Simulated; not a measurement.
# CoSe4RuNi2, r2SCAN: a self-consistent calculation at fixed positions

Program: an electronic-structure code (development build), plane waves with its own PAW datasets. The cell is a known structure type with other elements put in, then strained and with its atoms displaced. It was generated, and needn't be a real material.

## Input

Lengths are in Å, energies in eV and positions fractional. Keys for the starting density, mixing and convergence are left out.

```yaml
crystal:
  lattice:
    - [-0.038071, 5.474275, 0.00026]
    - [5.466552, -0.038071, 0.051941]
    - [2.662394, 2.717842, -5.303626]
  atoms:
    - { symbol: Co, position: [0.997791, 0.998439, 0.000452] }
    - { symbol: Se, position: [0.368262, 0.355146, 0.743466] }
    - { symbol: Se, position: [0.639633, 0.111795, 0.258541] }
    - { symbol: Se, position: [0.883546, 0.899566, 0.74621] }
    - { symbol: Se, position: [0.108076, 0.635008, 0.271555] }
    - { symbol: Ru, position: [0.506914, 0.503058, 0.996097] }
    - { symbol: Ni, position: [0.729737, 0.249194, 0.528718] }
    - { symbol: Ni, position: [0.262379, 0.751095, 0.502218] }
kpoints:
  mp_grid: { grid: [4, 4, 4], shift: [0.0, 0.5, 0.0] }
magnetization:
  spin_polarized: false
scf:
  occupations: { method: fermi_dirac, width: 0.0317 }
  lower_state_search: "off"
hamiltonian:
  pseudopotentials: { kind: paw }
  xc: r2scan
basis:
  ecutwfc: 500
```

## Result

- Free energy: -44625.6351 eV per cell, -5578.2044 eV per atom (its zero depends on the PAW datasets)
- Energy extrapolated to zero smearing: -44625.6217 eV per cell
- Valence electrons: 133
- k-points at the start of the run: 32
- Spin: not polarised

Electrons near each atom are the smooth valence density's integral over a sphere (radii in Å: Co 1.39, Se 1.40, Ru 1.40, Ni 1.38). The spheres may overlap, only waves up to 11 Å⁻¹ are summed, and the values aren't ionic charges.

| Atom | Electrons |
|---|---|
| Co 1 | 16.91 |
| Se 2 | 15.41 |
| Se 3 | 15.24 |
| Se 4 | 15.31 |
| Se 5 | 15.20 |
| Ru 6 | 15.05 |
| Ni 7 | 17.92 |
| Ni 8 | 17.75 |

Long-wave Fourier components of the smooth valence density, as its integral over the cell times exp(-iG·r), in electrons:

| h k l | d, Å | Re | Im |
|---|---|---|---|
| 0 0 1 | 5.329 | -7.15 | 3.55 |
| 0 1 0 | 4.902 | 6.18 | -0.91 |
| 1 0 0 | 4.870 | 1.52 | 1.68 |
| 1 0 1 | 4.869 | 4.67 | 0.28 |
| 0 1 1 | 4.826 | 9.22 | 0.32 |
| 1 -1 0 | 3.895 | -4.06 | -0.70 |
| 1 1 1 | 3.841 | -4.02 | -0.17 |
| 1 -1 1 | 3.165 | 52.0 | 42.5 |
| 1 1 0 | 3.136 | 50.5 | 44.6 |
| 1 -1 -1 | 3.124 | 51.3 | -40.8 |
| 1 1 2 | 3.096 | 47.0 | -48.0 |
| 0 1 -1 | 3.005 | -2.10 | -1.13 |
| 1 0 -1 | 2.980 | 5.07 | 2.80 |
| 1 0 2 | 2.980 | 3.37 | 0.50 |

This state isn't known to be the ground state.
